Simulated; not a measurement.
# SrFeTe6, a composed functional: a self-consistent calculation at fixed positions

Program: an electronic-structure code (development build), plane waves with its own PAW datasets. The cell is a known structure type with other elements put in, then strained and with its atoms displaced. It was generated, and needn't be a real material.

## Input

Lengths are in Å, energies in eV and positions fractional. Keys for the starting density, mixing and convergence are left out.

```yaml
crystal:
  lattice:
    - [4.585197, 2.652079, 2.880434]
    - [-4.576326, 2.634781, 2.882214]
    - [-0.010546, -5.29619, 2.889911]
  atoms:
    - { symbol: Sr, position: [0.540316, 0.505438, 0.518631] }
    - { symbol: Fe, position: [0.03973, 0.00676, 0.003035] }
    - { symbol: Te, position: [0.259522, 0.885024, 0.262446] }
    - { symbol: Te, position: [0.2848, 0.261446, 0.900552] }
    - { symbol: Te, position: [0.904459, 0.320594, 0.260353] }
    - { symbol: Te, position: [0.72488, 0.128511, 0.743426] }
    - { symbol: Te, position: [0.062984, 0.701055, 0.689444] }
    - { symbol: Te, position: [0.751815, 0.66242, 0.08267] }
kpoints:
  mp_grid: { grid: [2, 2, 2], shift: [0, 0, 0] }
magnetization:
  spin_polarized: false
scf:
  occupations: { method: fermi_dirac }
hamiltonian:
  pseudopotentials: { kind: paw }
  xc: { preset: r2scan0, exx: 0.177 }
basis:
  ecutwfc: 500
```

## Result

The hybrid ran on the mesh above. Its free energy and density were then corrected to a 3×3×3 mesh, by adding the change that an r2SCAN run showed between the two meshes.

- Free energy: -50006.7981 eV per cell, -6250.8498 eV per atom (its zero depends on the PAW datasets)
- Valence electrons: 122
- k-points at the start of the run: 8
- Spin: not polarised

Electrons near each atom are the smooth valence density's integral over a sphere (radii in Å: Sr 1.40, Fe 1.40, Te 1.40). The spheres may overlap, only waves up to 11 Å⁻¹ are summed, and the values aren't ionic charges.

| Atom | Electrons |
|---|---|
| Sr 1 | 8.08 |
| Fe 2 | 16.84 |
| Te 3 | 14.24 |
| Te 4 | 14.25 |
| Te 5 | 14.18 |
| Te 6 | 14.13 |
| Te 7 | 14.17 |
| Te 8 | 14.17 |

Long-wave Fourier components of the smooth valence density, as its integral over the cell times exp(-iG·r), in electrons:

| h k l | d, Å | Re | Im |
|---|---|---|---|
| 0 0 1 | 5.856 | 22.1 | 1.02 |
| 1 0 0 | 5.849 | 24.6 | 0.95 |
| 0 1 0 | 5.841 | 8.39 | -2.44 |
| 1 0 -1 | 4.591 | 13.2 | 0.97 |
| 1 -1 0 | 4.581 | 5.12 | -17.7 |
| 0 1 -1 | 4.576 | 7.33 | -8.33 |
| 0 1 1 | 3.802 | 20.3 | -2.62 |
| 1 0 1 | 3.798 | 11.8 | -5.34 |
| 1 1 0 | 3.796 | 14.1 | -7.72 |
| 1 -1 -1 | 3.613 | 30.4 | -8.21 |
| 1 1 -1 | 3.605 | 31.4 | -5.40 |
| 1 -1 1 | 3.603 | 25.4 | -0.99 |
| 0 0 2 | 2.928 | -10.8 | -5.19 |
| 2 0 0 | 2.925 | -12.0 | -3.39 |

This state isn't known to be the ground state.
